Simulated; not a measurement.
# F3KMn, r2SCAN with spin-orbit coupling: a self-consistent calculation at fixed positions

Program: an electronic-structure code (development build), plane waves with its own PAW datasets. The cell is strained, with displaced atoms. It was generated, and needn't be a real material.

## Input

Lengths are in Å, energies in eV and positions fractional. Keys for the starting density, mixing and convergence are left out.

```yaml
crystal:
  lattice:
    - [4.280842, 0.130574, -0.061294]
    - [0.130574, 4.200741, -0.070751]
    - [-0.061294, -0.070751, 4.235084]
  atoms:
    - { symbol: F, position: [0.482939, 0.951727, 0.039829] }
    - { symbol: F, position: [0.09237, 0.496462, 0.067797] }
    - { symbol: F, position: [0.01307, 0.026394, 0.567234] }
    - { symbol: K, position: [0.503752, 0.505858, 0.466458] }
    - { symbol: Mn, position: [0.006696, 0.03414, 0.933985], spin: 4.5, spin_axis: [0.99943, 0.03048, -0.01431] }
kpoints:
  mp_grid: { grid: [4, 4, 4], shift: [0.5, 0.0, 0.5] }
magnetization:
  noncollinear: true
  spin_orbit: true
scf:
  occupations: { method: methfessel_paxton, width: 0.0711 }
hamiltonian:
  pseudopotentials: { kind: paw_fr }
  xc: r2scan
basis:
  ecutwfc: 500
```

## Result

- Free energy: -7877.5520 eV per cell, -1575.5104 eV per atom (its zero depends on the PAW datasets)
- Energy extrapolated to zero smearing: -7877.5520 eV per cell
- Valence electrons: 45
- k-points at the start of the run: 64
- Spin: spinor wavefunctions
- Total spin moment of the cell: about (5.0, 0.1, -0.1) μB

Electrons near each atom are the smooth valence density's integral over a sphere (radii in Å: F 0.96, K 1.40, Mn 1.40). The spheres may overlap, only waves up to 11 Å⁻¹ are summed, and the values aren't ionic charges. The spin moments are the program's own, under a smooth weight round each atom that overlaps its neighbours', so an atom can show some of a neighbour's spin and they needn't add up to the total.

| Atom | Electrons | Spin moment (x, y, z), μB |
|---|---|---|
| F 1 | 6.73 | 0.25, 0.01, 0.00 |
| F 2 | 6.74 | 0.26, 0.01, 0.00 |
| F 3 | 6.99 | 0.89, 0.03, -0.01 |
| K 4 | 7.84 | 0.01, 0.00, 0.00 |
| Mn 5 | 15.56 | 4.19, 0.13, -0.06 |

Long-wave Fourier components of the smooth valence density, as its integral over the cell times exp(-iG·r), in electrons:

| h k l | d, Å | Re | Im |
|---|---|---|---|
| 1 0 0 | 4.274 | 10.8 | -5.04 |
| 0 0 1 | 4.232 | 10.9 | 1.88 |
| 0 1 0 | 4.193 | 11.2 | -1.59 |
| 1 1 0 | 3.088 | 10.8 | -3.62 |
| 1 0 -1 | 3.049 | 9.38 | -10.5 |
| 0 1 -1 | 3.028 | 7.68 | -8.28 |
| 1 0 1 | 2.967 | 7.15 | 3.47 |
| 0 1 1 | 2.932 | 10.8 | 8.40 |
| 1 -1 0 | 2.906 | 10.5 | 6.44 |
| 1 1 -1 | 2.548 | -10.7 | -8.00 |
| 1 1 1 | 2.445 | -6.33 | 7.17 |
| 1 -1 1 | 2.400 | -7.70 | 11.9 |
| 1 -1 -1 | 2.391 | -8.78 | -3.12 |
| 2 0 0 | 2.137 | 21.6 | -4.55 |

This state isn't known to be the ground state.
